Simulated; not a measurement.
# Sn12Pd4, r2SCAN: a self-consistent calculation at fixed positions

Program: an electronic-structure code (development build), plane waves with its own PAW datasets. The cell matches entry 1536193 of the Crystallography Open Database, at 1.010 times its volume per atom.

## Input

Lengths are in Å, energies in eV and positions fractional. Keys for the starting density, mixing and convergence are left out.

```yaml
crystal:
  lattice:
    - [8.6005896, 3.23920264, 0.0]
    - [8.6005896, -3.23920264, 0.0]
    - [0.0, 0.0, -6.50850007]
  atoms:
    - { symbol: Sn, position: [0.49812, 0.83902, 0.8307] }
    - { symbol: Sn, position: [0.00188, 0.66098, 0.3307] }
    - { symbol: Sn, position: [0.83902, 0.49812, 0.1693] }
    - { symbol: Sn, position: [0.66098, 0.00188, 0.6693] }
    - { symbol: Sn, position: [0.50188, 0.16098, 0.1693] }
    - { symbol: Sn, position: [0.99812, 0.33902, 0.6693] }
    - { symbol: Sn, position: [0.16098, 0.50188, 0.8307] }
    - { symbol: Sn, position: [0.33902, 0.99812, 0.3307] }
    - { symbol: Pd, position: [0.08536, 0.08536, 0.0] }
    - { symbol: Pd, position: [0.41464, 0.41464, 0.5] }
    - { symbol: Pd, position: [0.91464, 0.91464, 0.0] }
    - { symbol: Pd, position: [0.58536, 0.58536, 0.5] }
    - { symbol: Sn, position: [0.16013, 0.83987, 0.6609] }
    - { symbol: Sn, position: [0.33987, 0.66013, 0.1609] }
    - { symbol: Sn, position: [0.83987, 0.16013, 0.3391] }
    - { symbol: Sn, position: [0.66013, 0.33987, 0.8391] }
kpoints:
  mp_grid: { grid: [3, 3, 3], shift: [0.5, 0.5, 0.5] }
magnetization:
  spin_polarized: false
scf:
  occupations: { method: cold, width: 0.2721 }
  lower_state_search: "off"
hamiltonian:
  pseudopotentials: { kind: paw }
  xc: r2scan
basis:
  ecutwfc: 500
```

## Result

- Free energy: -100410.0180 eV per cell, -6275.6261 eV per atom (its zero depends on the PAW datasets)
- Energy extrapolated to zero smearing: -100410.0141 eV per cell
- Valence electrons: 240
- k-points at the start of the run: 8
- Spin: not polarised

Electrons near each atom are the smooth valence density's integral over a sphere (radii in Å: Sn 1.40, Pd 1.40). The spheres may overlap, only waves up to 11 Å⁻¹ are summed, and the values aren't ionic charges.

| Atom | Electrons |
|---|---|
| Sn 1 | 12.20 |
| Sn 2 | 12.20 |
| Sn 3 | 12.20 |
| Sn 4 | 12.20 |
| Sn 5 | 12.20 |
| Sn 6 | 12.20 |
| Sn 7 | 12.20 |
| Sn 8 | 12.20 |
| Pd 9 | 17.42 |
| Pd 10 | 17.42 |
| Pd 11 | 17.42 |
| Pd 12 | 17.42 |
| Sn 13 | 12.25 |
| Sn 14 | 12.25 |
| Sn 15 | 12.25 |
| Sn 16 | 12.25 |

Long-wave Fourier components of the smooth valence density, as its integral over the cell times exp(-iG·r), in electrons:

| h k l | d, Å | Re | Im |
|---|---|---|---|
| 1 1 0 | 8.601 | 30.3 | 0.00 |
| 0 1 1 | 4.436 | 28.6 | 0.00 |
| 0 1 -1 | 4.436 | 28.6 | 0.00 |
| 1 0 1 | 4.436 | 28.6 | 0.00 |
| 1 0 -1 | 4.436 | 28.6 | 0.00 |
| 2 2 0 | 4.300 | -27.9 | 0.00 |
| 1 2 1 | 3.584 | 4.66 | 0.00 |
| 1 2 -1 | 3.584 | 4.66 | 0.00 |
| 2 1 1 | 3.584 | 4.66 | 0.00 |
| 2 1 -1 | 3.584 | 4.66 | 0.00 |
| 0 0 2 | 3.254 | -2.22 | 0.00 |
| 1 -1 0 | 3.239 | -2.70 | 0.00 |
| 1 1 2 | 3.044 | 26.3 | 0.00 |
| 1 1 -2 | 3.044 | 26.3 | 0.00 |

This state isn't known to be the ground state.
